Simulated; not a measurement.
# Hg2Ni2, PBE: a self-consistent calculation at fixed positions

Program: an electronic-structure code (development build), plane waves with its own PAW datasets. The cell is a crystal's, with a point defect. It was generated, and needn't be a real material.

## Input

Lengths are in Å, energies in eV and positions fractional. Keys for the starting density, mixing and convergence are left out.

```yaml
crystal:
  lattice:
    - [3.119667, 0.000214, -3.252241]
    - [0.009717, 3.052527, 0.009034]
    - [3.034396, 0.01922, 3.171179]
  atoms:
    - { symbol: Hg, position: [0.021536, 0.511781, 0.461896] }
    - { symbol: Ni, position: [0.523605, 0.531382, 0.00084] }
    - { symbol: Ni, position: [0.990722, 0.010344, 0.942292] }
    - { symbol: Hg, position: [0.490056, 0.026253, 0.438472] }
kpoints:
  mp_grid: { grid: [4, 6, 4], shift: [0.0, 0.5, 0.0] }
magnetization:
  spin_polarized: false
scf:
  occupations: { method: fermi_dirac }
  lower_state_search: "off"
hamiltonian:
  pseudopotentials: { kind: paw }
  xc: pbe
basis:
  ecutwfc: 420
```

## Result

- Free energy: -39304.1336 eV per cell, -9826.0334 eV per atom (its zero depends on the PAW datasets)
- Energy extrapolated to zero smearing: -39304.0757 eV per cell
- Valence electrons: 76
- k-points at the start of the run: 48
- Spin: not polarised

Electrons near each atom are the smooth valence density's integral over a sphere (radii in Å: Hg 1.40, Ni 1.38). The spheres may overlap, only waves up to 11 Å⁻¹ are summed, and the values aren't ionic charges.

| Atom | Electrons |
|---|---|
| Hg 1 | 18.91 |
| Ni 2 | 17.60 |
| Ni 3 | 17.51 |
| Hg 4 | 18.96 |

Long-wave Fourier components of the smooth valence density, as its integral over the cell times exp(-iG·r), in electrons:

| h k l | d, Å | Re | Im |
|---|---|---|---|
| 1 0 0 | 4.503 | 0.03 | 0.10 |
| 0 0 1 | 4.385 | 0.38 | -4.22 |
| 1 0 -1 | 3.211 | -0.28 | -1.60 |
| 1 0 1 | 3.076 | -2.24 | 12.0 |
| 0 1 0 | 3.052 | 0.10 | 0.66 |
| 1 1 0 | 2.527 | 3.18 | -1.00 |
| 1 -1 0 | 2.526 | 3.81 | 0.39 |
| 0 1 1 | 2.515 | -0.18 | 5.56 |
| 0 1 -1 | 2.495 | 0.15 | -0.52 |
| 2 0 0 | 2.251 | 40.3 | -3.33 |
| 1 -1 -1 | 2.219 | 39.9 | -6.16 |
| 1 1 -1 | 2.206 | 37.2 | -15.9 |
| 0 0 2 | 2.192 | 33.9 | 17.6 |
| 1 1 1 | 2.174 | 38.2 | 2.76 |

This state isn't known to be the ground state.
